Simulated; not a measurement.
# Bi8Ti4, a composed functional: a self-consistent calculation at fixed positions

Program: an electronic-structure code (development build), plane waves with its own PAW datasets. The cell is strained, with displaced atoms. It was generated, and needn't be a real material.

## Input

Lengths are in Å, energies in eV and positions fractional. Keys for the starting density, mixing and convergence are left out.

```yaml
crystal:
  lattice:
    - [-5.828478, 0.033977, -0.00966]
    - [2.930565, -0.024084, 9.940487]
    - [2.883843, 5.073913, 0.001074]
  atoms:
    - { symbol: Bi, position: [0.05147, 0.090764, 0.261247] }
    - { symbol: Bi, position: [0.167302, 0.40259, 0.226391] }
    - { symbol: Bi, position: [0.959894, 0.92299, 0.767564] }
    - { symbol: Bi, position: [0.821584, 0.604686, 0.76207] }
    - { symbol: Bi, position: [0.457689, 0.261129, 0.914704] }
    - { symbol: Bi, position: [0.804648, 0.25123, 0.57402] }
    - { symbol: Bi, position: [0.547839, 0.762214, 0.097905] }
    - { symbol: Bi, position: [0.170486, 0.737101, 0.378342] }
    - { symbol: Ti, position: [0.512009, 0.005956, 0.264412] }
    - { symbol: Ti, position: [0.74257, 0.49399, 0.249395] }
    - { symbol: Ti, position: [0.511132, 0.999134, 0.761285] }
    - { symbol: Ti, position: [0.243659, 0.494266, 0.754413] }
kpoints:
  mp_grid: { grid: [4, 2, 4], shift: [0.5, 0.5, 0.5] }
magnetization:
  spin_polarized: false
scf:
  occupations: { method: methfessel_paxton, width: 0.1613 }
  lower_state_search: "off"
hamiltonian:
  pseudopotentials: { kind: paw }
  xc: { exchange: r2scan, correlation: pbesol }
basis:
  ecutwfc: 500
```

## Result

- Free energy: -109439.2533 eV per cell, -9119.9378 eV per atom (its zero depends on the PAW datasets)
- Energy extrapolated to zero smearing: -109439.2536 eV per cell
- Valence electrons: 168
- k-points at the start of the run: 16
- Spin: not polarised

Electrons near each atom are the smooth valence density's integral over a sphere (radii in Å: Bi 1.40, Ti 1.40). The spheres may overlap, only waves up to 11 Å⁻¹ are summed, and the values aren't ionic charges.

| Atom | Electrons |
|---|---|
| Bi 1 | 12.92 |
| Bi 2 | 12.92 |
| Bi 3 | 12.92 |
| Bi 4 | 12.89 |
| Bi 5 | 12.93 |
| Bi 6 | 12.95 |
| Bi 7 | 12.92 |
| Bi 8 | 12.90 |
| Ti 9 | 10.78 |
| Ti 10 | 10.80 |
| Ti 11 | 10.74 |
| Ti 12 | 10.76 |

Long-wave Fourier components of the smooth valence density, as the integral over the cell of the density times exp(-iG·r), in electrons:

| h k l | d, Å | Re | Im |
|---|---|---|---|
| 0 1 0 | 9.936 | 0.48 | -1.79 |
| 0 0 1 | 5.091 | 3.91 | -3.56 |
| 0 2 0 | 4.968 | 11.2 | 1.24 |
| 1 -1 0 | 4.930 | -8.58 | 0.96 |
| 1 0 0 | 4.921 | 0.61 | 2.16 |
| 1 -1 -1 | 4.881 | 8.28 | -3.63 |
| 1 0 -1 | 4.876 | -8.44 | -1.52 |
| 0 1 -1 | 4.533 | -1.33 | 1.65 |
| 0 1 1 | 4.528 | -1.29 | 2.40 |
| 1 -2 0 | 4.040 | -4.58 | 2.83 |
| 1 1 0 | 4.026 | -9.63 | 2.88 |
| 1 -2 -1 | 4.011 | -4.22 | 3.09 |
| 1 1 -1 | 4.003 | 7.22 | 2.47 |
| 0 2 -1 | 3.558 | 0.63 | 1.99 |

This state isn't known to be the ground state.
